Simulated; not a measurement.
# PbTiO3, PBE +U: a self-consistent calculation at fixed positions

Program: an electronic-structure code (development build), plane waves with its own PAW datasets. The cell is strained, with displaced atoms. It was generated, and needn't be a real material.

## Input

Lengths are in Å, energies in eV and positions fractional. Keys for the starting density, mixing and convergence are left out.

```yaml
crystal:
  lattice:
    - [3.930345, -0.033962, -0.017704]
    - [-0.033962, 3.91899, -0.069274]
    - [-0.017704, -0.069274, 3.832222]
  atoms:
    - { symbol: Pb, position: [0.964751, 0.984678, 0.007933] }
    - { symbol: Ti, position: [0.517531, 0.521132, 0.483744] }
    - { symbol: O, position: [0.020179, 0.494968, 0.497874] }
    - { symbol: O, position: [0.514403, 0.974321, 0.48599] }
    - { symbol: O, position: [0.504942, 0.516398, 0.013313] }
kpoints:
  mp_grid: { grid: [5, 5, 5], shift: [0.0, 0.5, 0.5] }
magnetization:
  spin_polarized: true
scf:
  occupations: { method: fermi_dirac }
hamiltonian:
  pseudopotentials: { kind: paw }
  xc: pbe
  hubbard:
    projectors: all-electron-ortho-atomic
    sites: [{ species: Ti, l: d, u_eff: 3.09 }]
basis:
  ecutwfc: 420
```

## Result

- Free energy: -16109.1748 eV per cell, -3221.8350 eV per atom (its zero depends on the PAW datasets)
- Energy extrapolated to zero smearing: -16109.1748 eV per cell
- Valence electrons: 44
- k-points at the start of the run: 63
- Spin: collinear, with every site's spin moment under 0.01 μB

Electrons near each atom are the smooth valence density's integral over a sphere (radii in Å: Pb 1.40, Ti 1.40, O 0.95). The spheres may overlap, only waves up to 11 Å⁻¹ are summed, and the values aren't ionic charges.

| Atom | Electrons |
|---|---|
| Pb 1 | 11.84 |
| Ti 2 | 12.37 |
| O 3 | 5.73 |
| O 4 | 5.77 |
| O 5 | 5.78 |

Eigenvalues of the Hubbard occupation matrices (spin up; spin down):

- Ti 2 3d: 0.17 0.18 0.18 0.29 0.31; 0.17 0.18 0.18 0.29 0.31

Long-wave Fourier components of the smooth valence density, as the integral over the cell of the density times exp(-iG·r), in electrons:

| h k l | d, Å | Re | Im |
|---|---|---|---|
| 1 0 0 | 3.930 | -4.50 | 2.94 |
| 0 1 0 | 3.917 | -4.35 | 3.23 |
| 0 0 1 | 3.830 | -4.29 | -2.26 |
| 1 -1 0 | 2.799 | 9.49 | 3.11 |
| 0 1 -1 | 2.789 | 9.06 | -0.79 |
| 1 0 -1 | 2.756 | 8.77 | -0.01 |
| 1 1 0 | 2.750 | 8.64 | 0.00 |
| 1 0 1 | 2.730 | 9.06 | 2.06 |
| 0 1 1 | 2.691 | 9.15 | 0.03 |
| 1 -1 1 | 2.280 | 10.5 | -1.49 |
| 1 1 -1 | 2.268 | 10.4 | 3.17 |
| 1 -1 -1 | 2.240 | 9.93 | 0.09 |
| 1 1 1 | 2.201 | 9.77 | 1.60 |
| 2 0 0 | 1.965 | 17.1 | -0.73 |

This state isn't known to be the ground state.
